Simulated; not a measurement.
# GaI2Co, r2SCAN +U: a self-consistent calculation at fixed positions

Program: an electronic-structure code (development build), plane waves with its own PAW datasets. The cell is a known structure type with other elements put in, then strained and with its atoms displaced. It was generated, and needn't be a real material.

## Input

Lengths are in Å, energies in eV and positions fractional. Keys for the starting density, mixing and convergence are left out.

```yaml
crystal:
  lattice:
    - [0.000484, 3.800183, 3.802503]
    - [3.799931, 0.005761, 3.797226]
    - [3.807432, 3.802408, -0.00174]
  atoms:
    - { symbol: Ga, position: [0.501831, 0.500304, 0.491956] }
    - { symbol: I, position: [0.25195, 0.260996, 0.244943] }
    - { symbol: I, position: [0.744422, 0.768914, 0.728288] }
    - { symbol: Co, position: [0.999243, 0.012289, 0.992877] }
kpoints:
  mp_grid: { grid: [4, 4, 4], shift: [0.0, 0.5, 0.0] }
magnetization:
  spin_polarized: false
scf:
  occupations: { method: fermi_dirac }
  lower_state_search: "off"
hamiltonian:
  pseudopotentials: { kind: paw }
  xc: r2scan
  hubbard:
    projectors: all-electron-ortho-atomic
    sites: [{ species: I, l: p, u_eff: 7.63 }]
basis:
  ecutwfc: 500
```

## Result

- Free energy: -23970.3119 eV per cell, -5992.5780 eV per atom (its zero depends on the PAW datasets)
- Energy extrapolated to zero smearing: -23970.1697 eV per cell
- Valence electrons: 64
- k-points at the start of the run: 32
- Spin: not polarised

Electrons near each atom are the smooth valence density's integral over a sphere (radii in Å: Ga 1.40, I 1.40, Co 1.39). The spheres may overlap, only waves up to 11 Å⁻¹ are summed, and the values aren't ionic charges.

| Atom | Electrons |
|---|---|
| Ga 1 | 11.47 |
| I 2 | 15.29 |
| I 3 | 15.29 |
| Co 4 | 15.68 |

Eigenvalues of the Hubbard occupation matrices (for one spin):

- I 2 5p: 0.92 0.92 0.93
- I 3 5p: 0.92 0.92 0.93

Long-wave Fourier components of the smooth valence density, as its integral over the cell times exp(-iG·r), in electrons:

| h k l | d, Å | Re | Im |
|---|---|---|---|
| 0 0 1 | 4.393 | 2.51 | -0.01 |
| 1 1 1 | 4.391 | 5.22 | -0.79 |
| 1 0 0 | 4.390 | 3.26 | 0.18 |
| 0 1 0 | 4.382 | 4.48 | -1.14 |
| 0 1 1 | 3.803 | -0.57 | 0.27 |
| 1 1 0 | 3.801 | -0.51 | 0.87 |
| 1 0 1 | 3.798 | -0.40 | -1.24 |
| 1 0 -1 | 2.691 | 38.7 | -2.34 |
| 1 1 2 | 2.691 | 38.5 | 2.51 |
| 2 1 1 | 2.688 | 38.6 | 0.18 |
| 1 2 1 | 2.686 | 38.5 | -2.64 |
| 0 1 -1 | 2.685 | 38.3 | -5.13 |
| 1 -1 0 | 2.685 | 38.5 | 2.82 |
| 0 1 2 | 2.295 | 4.31 | -0.55 |

This state isn't known to be the ground state.
